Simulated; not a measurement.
# NaO2Cu, a composed functional: a self-consistent calculation at fixed positions

Program: an electronic-structure code (development build), plane waves with its own PAW datasets. The cell is strained, with displaced atoms. It was generated, and needn't be a real material.

## Input

Lengths are in Å, energies in eV and positions fractional. Keys for the starting density, mixing and convergence are left out.

```yaml
crystal:
  lattice:
    - [-0.004105, 2.763589, -0.002374]
    - [3.177854, -1.38654, -0.000794]
    - [-0.052564, 1.386406, -5.267591]
  atoms:
    - { symbol: Na, position: [0.552284, 0.470284, 0.483796] }
    - { symbol: O, position: [0.347717, 0.870194, 0.201219] }
    - { symbol: O, position: [0.64512, 0.094365, 0.787117] }
    - { symbol: Cu, position: [0.995134, 0.071783, 0.035071], spin: 1.0 }
kpoints:
  mp_grid: { grid: [7, 6, 4], shift: [0, 0, 0] }
magnetization:
  spin_polarized: true
scf:
  occupations: { method: fermi_dirac, width: 0.0279 }
hamiltonian:
  pseudopotentials: { kind: paw }
  xc:
    exchange: pbe
    correlation: pbe
    exx: { coeff: 0.494, omega: 0.329 }
basis:
  ecutwfc: 420
```

## Result

- Free energy: -9241.6405 eV per cell, -2310.4101 eV per atom (its zero depends on the PAW datasets)
- Energy extrapolated to zero smearing: -9241.6405 eV per cell
- Valence electrons: 40
- k-points at the start of the run: 86
- Spin: collinear
- Total spin moment of the cell: about 0.0 μB

Electrons near each atom are the smooth valence density's integral over a sphere (radii in Å: Na 1.40, O 0.95, Cu 1.40). The spheres may overlap, only waves up to 11 Å⁻¹ are summed, and the values aren't ionic charges. The spin moments are the program's own, from other spheres that don't overlap.

| Atom | Electrons | Spin moment, μB |
|---|---|---|
| Na 1 | 8.40 | 0.00 |
| O 2 | 5.85 | -0.08 |
| O 3 | 5.63 | -0.41 |
| Cu 4 | 19.97 | 0.49 |

Long-wave Fourier components of the smooth valence density, as its integral over the cell times exp(-iG·r), in electrons:

| h k l | d, Å | Re | Im |
|---|---|---|---|
| 0 0 1 | 5.266 | 11.7 | -4.42 |
| 0 1 0 | 3.176 | 13.6 | -6.80 |
| 0 1 -1 | 2.730 | 16.2 | -2.78 |
| 0 1 1 | 2.709 | 23.7 | -5.73 |
| 0 0 2 | 2.633 | 11.3 | -5.02 |
| 1 -1 1 | 2.469 | 3.30 | 6.08 |
| 1 -1 0 | 2.463 | 9.38 | 3.70 |
| 1 0 0 | 2.462 | 2.69 | 2.19 |
| 1 0 1 | 2.460 | 11.6 | -4.21 |
| 1 -1 2 | 2.061 | 21.5 | -1.31 |
| 1 0 -1 | 2.055 | 20.2 | 0.47 |
| 1 0 2 | 2.051 | 5.86 | -3.92 |
| 1 -1 -1 | 2.051 | 4.16 | 10.6 |
| 0 1 -2 | 2.036 | 0.05 | -0.26 |

This state isn't known to be the ground state.
